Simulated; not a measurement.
# Ni2In3, LDA: a self-consistent calculation at fixed positions

Program: an electronic-structure code (development build), plane waves with its own PAW datasets. The cell is strained, with displaced atoms. It was generated, and needn't be a real material.

## Input

Lengths are in Å, energies in eV and positions fractional. Keys for the starting density, mixing and convergence are left out.

```yaml
crystal:
  lattice:
    - [2.218313, 3.845321, 0.005261]
    - [-2.189701, 3.828802, 0.00137]
    - [0.004608, 0.004535, 5.264831]
  atoms:
    - { symbol: Ni, position: [0.334068, 0.285719, 0.09258] }
    - { symbol: Ni, position: [0.702967, 0.662022, 0.876326] }
    - { symbol: In, position: [0.291097, 0.35073, 0.624883] }
    - { symbol: In, position: [0.669491, 0.651981, 0.33295] }
    - { symbol: In, position: [0.010995, 0.02485, 0.008032] }
kpoints:
  mp_grid: { grid: [5, 5, 4], shift: [0.0, 0.0, 0.5] }
magnetization:
  spin_polarized: false
scf:
  occupations: { method: fermi_dirac }
  lower_state_search: "off"
hamiltonian:
  pseudopotentials: { kind: paw }
  xc: lda
basis:
  ecutwfc: 420
```

## Result

- Free energy: -27918.6106 eV per cell, -5583.7221 eV per atom (its zero depends on the PAW datasets)
- Energy extrapolated to zero smearing: -27918.5789 eV per cell
- Valence electrons: 75
- k-points at the start of the run: 50
- Spin: not polarised

Electrons near each atom are the smooth valence density's integral over a sphere (radii in Å: Ni 1.38, In 1.40). The spheres may overlap, only waves up to 11 Å⁻¹ are summed, and the values aren't ionic charges.

| Atom | Electrons |
|---|---|
| Ni 1 | 17.90 |
| Ni 2 | 17.80 |
| In 3 | 11.61 |
| In 4 | 11.64 |
| In 5 | 11.77 |

Long-wave Fourier components of the smooth valence density, as the integral over the cell of the density times exp(-iG·r), in electrons:

| h k l | d, Å | Re | Im |
|---|---|---|---|
| 0 0 1 | 5.265 | 23.1 | 0.25 |
| 1 1 0 | 3.837 | -21.9 | -4.16 |
| 1 0 0 | 3.835 | -9.68 | -0.04 |
| 0 1 0 | 3.810 | -12.9 | -3.19 |
| 1 1 1 | 3.103 | -0.27 | -3.80 |
| 1 0 1 | 3.103 | -2.40 | 3.34 |
| 1 1 -1 | 3.098 | -4.38 | -0.27 |
| 1 0 -1 | 3.096 | 7.04 | -1.66 |
| 0 1 -1 | 3.087 | 11.2 | 0.34 |
| 0 1 1 | 3.086 | -0.48 | -5.98 |
| 0 0 2 | 2.632 | 8.63 | -0.54 |
| 2 1 0 | 2.220 | 36.8 | -0.47 |
| 1 2 0 | 2.205 | 36.2 | 3.59 |
| 1 -1 0 | 2.204 | 37.4 | -4.41 |

This state isn't known to be the ground state. Spin polarisation was switched off, and a magnetic state may lie much lower.
